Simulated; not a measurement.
# Gd2Ni2, PBE +U: a self-consistent calculation at fixed positions

Program: an electronic-structure code (development build), plane waves with its own PAW datasets. The cell matches entry 1539780 of the Crystallography Open Database, at 0.967 times its volume per atom.

## Input

Lengths are in Å, energies in eV and positions fractional. Keys for the starting density, mixing and convergence are left out.

```yaml
crystal:
  lattice:
    - [1.86817873, 5.12537653, 0.0]
    - [1.86817873, -5.12537653, 0.0]
    - [0.0, 0.0, -4.17447455]
  atoms:
    - { symbol: Gd, position: [0.14, 0.86, 0.75], spin: 7.0 }
    - { symbol: Gd, position: [0.86, 0.14, 0.25], spin: 7.0 }
    - { symbol: Ni, position: [0.428, 0.572, 0.75], spin: 2.0 }
    - { symbol: Ni, position: [0.572, 0.428, 0.25], spin: 2.0 }
kpoints:
  mp_grid: { grid: [5, 5, 4], shift: [0.5, 0.5, 0.0] }
magnetization:
  spin_polarized: true
scf:
  occupations: { method: methfessel_paxton, width: 0.013 }
hamiltonian:
  pseudopotentials: { kind: paw }
  xc: pbe
  hubbard:
    projectors: all-electron-ortho-atomic
    sites:
      - { species: Gd, l: f, u_eff: 5.72 }
      - { species: Ni, l: d, u_eff: 2.49 }
basis:
  ecutwfc: 420
```

## Result

- Free energy: -30342.7394 eV per cell, -7585.6849 eV per atom (its zero depends on the PAW datasets)
- Energy extrapolated to zero smearing: -30342.7394 eV per cell
- Valence electrons: 72
- k-points at the start of the run: 27
- Spin: collinear
- Total spin moment of the cell: about 14.9 μB

Electrons near each atom are the smooth valence density's integral over a sphere (radii in Å: Gd 1.40, Ni 1.38). The spheres may overlap, only waves up to 11 Å⁻¹ are summed, and the values aren't ionic charges. The spin moments are the program's own, from other spheres that don't overlap.

| Atom | Electrons | Spin moment, μB |
|---|---|---|
| Gd 1 | 15.75 | 7.15 |
| Gd 2 | 15.75 | 7.15 |
| Ni 3 | 17.72 | -0.09 |
| Ni 4 | 17.72 | -0.09 |

Long-wave Fourier components of the smooth valence density, as its integral over the cell times exp(-iG·r), in electrons:

| h k l | d, Å | Re | Im |
|---|---|---|---|
| 1 -1 0 | 5.125 | 14.7 | 0.00 |
| 0 1 0 | 3.510 | -11.4 | 0.00 |
| 1 0 0 | 3.510 | -11.4 | 0.00 |
| 1 -1 1 | 3.237 | -0.61 | 0.00 |
| 1 -1 -1 | 3.237 | 0.61 | 0.00 |
| 0 1 1 | 2.687 | -25.7 | 0.00 |
| 0 1 -1 | 2.687 | 25.7 | 0.00 |
| 1 0 1 | 2.687 | 25.7 | 0.00 |
| 1 0 -1 | 2.687 | -25.7 | 0.00 |
| 2 -2 0 | 2.563 | -22.6 | 0.00 |
| 1 -2 0 | 2.522 | -20.6 | 0.00 |
| 2 -1 0 | 2.522 | -20.6 | 0.00 |
| 2 -2 1 | 2.184 | -27.2 | 0.00 |
| 2 -2 -1 | 2.184 | 27.2 | 0.00 |

This state isn't known to be the ground state.
